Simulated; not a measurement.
# Mg2H4, a composed functional: a self-consistent calculation at fixed positions

Program: an electronic-structure code (development build), plane waves with its own PAW datasets. The cell is disordered. It was generated, and needn't be a real material.

## Input

Lengths are in Å, energies in eV and positions fractional. Keys for the starting density, mixing and convergence are left out.

```yaml
crystal:
  lattice:
    - [3.587141, -0.204033, 0.275161]
    - [0.281583, 4.310566, 0.771655]
    - [-0.221969, -0.260895, 4.403261]
  atoms:
    - { symbol: Mg, position: [0.422446, 0.486, 0.894595] }
    - { symbol: Mg, position: [0.856557, 0.831628, 0.34579] }
    - { symbol: H, position: [0.018124, 0.322357, 0.401286] }
    - { symbol: H, position: [0.588287, 0.284188, 0.4547] }
    - { symbol: H, position: [0.324794, 0.975364, 0.004675] }
    - { symbol: H, position: [0.284884, 0.971534, 0.675478] }
kpoints:
  mp_grid: { grid: [5, 4, 4], shift: [0.0, 0.5, 0.5] }
magnetization:
  spin_polarized: false
scf:
  occupations: { method: fermi_dirac, width: 0.0208 }
  lower_state_search: "off"
hamiltonian:
  pseudopotentials: { kind: paw }
  xc: { exchange: rpw86, correlation: pbe }
total_charge: 2
basis:
  ecutwfc: 420
```

## Result

- Free energy: -3934.5319 eV per cell, -655.7553 eV per atom (its zero depends on the PAW datasets)
- Energy extrapolated to zero smearing: -3934.5297 eV per cell
- Valence electrons: 22
- k-points at the start of the run: 40
- Spin: not polarised

Electrons near each atom are the smooth valence density's integral over a sphere (radii in Å: Mg 1.40, H 0.66). The spheres may overlap, only waves up to 11 Å⁻¹ are summed, and the values aren't ionic charges.

| Atom | Electrons |
|---|---|
| Mg 1 | 8.40 |
| Mg 2 | 8.47 |
| H 3 | 0.47 |
| H 4 | 0.48 |
| H 5 | 0.54 |
| H 6 | 0.49 |

Long-wave Fourier components of the smooth valence density, as its integral over the cell times exp(-iG·r), in electrons:

| h k l | d, Å | Re | Im |
|---|---|---|---|
| 0 0 1 | 4.386 | 0.70 | -1.77 |
| 0 1 0 | 4.359 | -2.86 | 5.05 |
| 1 0 0 | 3.601 | -2.42 | 1.16 |
| 0 1 1 | 3.284 | -1.90 | -9.51 |
| 0 1 -1 | 2.930 | -11.4 | 3.47 |
| 1 0 1 | 2.821 | -0.48 | -13.7 |
| 1 1 0 | 2.802 | 3.15 | 8.76 |
| 1 -1 0 | 2.751 | 11.9 | 0.59 |
| 1 0 -1 | 2.747 | -14.2 | 1.38 |
| 1 1 1 | 2.469 | 8.42 | 4.56 |
| 1 -1 -1 | 2.386 | 3.05 | 4.00 |
| 1 -1 1 | 2.279 | -0.74 | 0.80 |
| 1 1 -1 | 2.266 | 2.31 | -6.07 |
| 0 0 2 | 2.193 | -0.03 | 11.9 |

This state isn't known to be the ground state.
